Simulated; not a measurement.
# P4F6, a composed functional: a self-consistent calculation at fixed positions

Program: an electronic-structure code (development build), plane waves with its own PAW datasets. The cell is a known structure type with other elements put in, then strained and with its atoms displaced. It was generated, and needn't be a real material.

## Input

Lengths are in Å, energies in eV and positions fractional. Keys for the starting density, mixing and convergence are left out.

```yaml
crystal:
  lattice:
    - [0.051519, 3.034988, 0.038472]
    - [5.443122, -1.42516, 0.022952]
    - [0.605278, -0.084454, -7.632247]
  atoms:
    - { symbol: P, position: [0.241086, 0.45681, 0.837876] }
    - { symbol: P, position: [0.763311, 0.568701, 0.139958] }
    - { symbol: P, position: [0.499137, 0.20443, 0.576718] }
    - { symbol: P, position: [0.365808, 0.774265, 0.429912] }
    - { symbol: F, position: [0.019365, 0.060723, 0.712471] }
    - { symbol: F, position: [0.06309, 0.913767, 0.306357] }
    - { symbol: F, position: [0.790041, 0.567033, 0.651739] }
    - { symbol: F, position: [0.119993, 0.431159, 0.344763] }
    - { symbol: F, position: [0.343475, 0.768476, 0.957593] }
    - { symbol: F, position: [0.636259, 0.23298, 0.029721] }
kpoints:
  mp_grid: { grid: [4, 2, 2], shift: [0, 0, 0] }
magnetization:
  spin_polarized: false
scf:
  occupations: { method: methfessel_paxton, width: 0.1082 }
hamiltonian:
  pseudopotentials: { kind: paw }
  xc:
    exchange: pbe
    correlation: pbe
    exx: { coeff: 0.106, omega: 0.213 }
basis:
  ecutwfc: 420
```

## Result

The hybrid ran on the mesh above. Its free energy and density were then corrected to a 6×4×3 mesh, by adding the change that a PBE run showed between the two meshes.

- Free energy: -7858.5314 eV per cell, -785.8531 eV per atom (its zero depends on the PAW datasets)
- Valence electrons: 62
- k-points at the start of the run: 12
- Spin: not polarised

Electrons near each atom are the smooth valence density's integral over a sphere (radii in Å: P 1.39, F 0.96). The spheres may overlap, only waves up to 11 Å⁻¹ are summed, and the values aren't ionic charges.

| Atom | Electrons |
|---|---|
| P 1 | 4.12 |
| P 2 | 4.06 |
| P 3 | 4.54 |
| P 4 | 5.38 |
| F 5 | 6.72 |
| F 6 | 6.83 |
| F 7 | 6.70 |
| F 8 | 6.68 |
| F 9 | 6.66 |
| F 10 | 6.63 |

Long-wave Fourier components of the smooth valence density, as its integral over the cell times exp(-iG·r), in electrons:

| h k l | d, Å | Re | Im |
|---|---|---|---|
| 0 0 1 | 7.635 | -0.99 | 1.17 |
| 0 1 0 | 5.452 | -3.68 | 1.41 |
| 0 1 1 | 4.596 | 2.72 | 0.12 |
| 0 1 -1 | 4.293 | -1.70 | -1.13 |
| 0 0 2 | 3.817 | -1.64 | 1.54 |
| 0 1 2 | 3.239 | -6.86 | 0.43 |
| 0 1 -2 | 3.026 | 2.67 | -1.22 |
| 1 0 0 | 2.949 | 6.35 | -2.73 |
| 1 -1 0 | 2.896 | -2.78 | -4.32 |
| 1 0 -1 | 2.756 | -4.73 | 2.46 |
| 1 0 1 | 2.747 | -14.3 | -1.20 |
| 1 -1 -1 | 2.747 | -9.35 | -2.95 |
| 0 2 0 | 2.726 | 2.40 | 0.57 |
| 1 -1 1 | 2.670 | -7.51 | 4.94 |

This state isn't known to be the ground state.
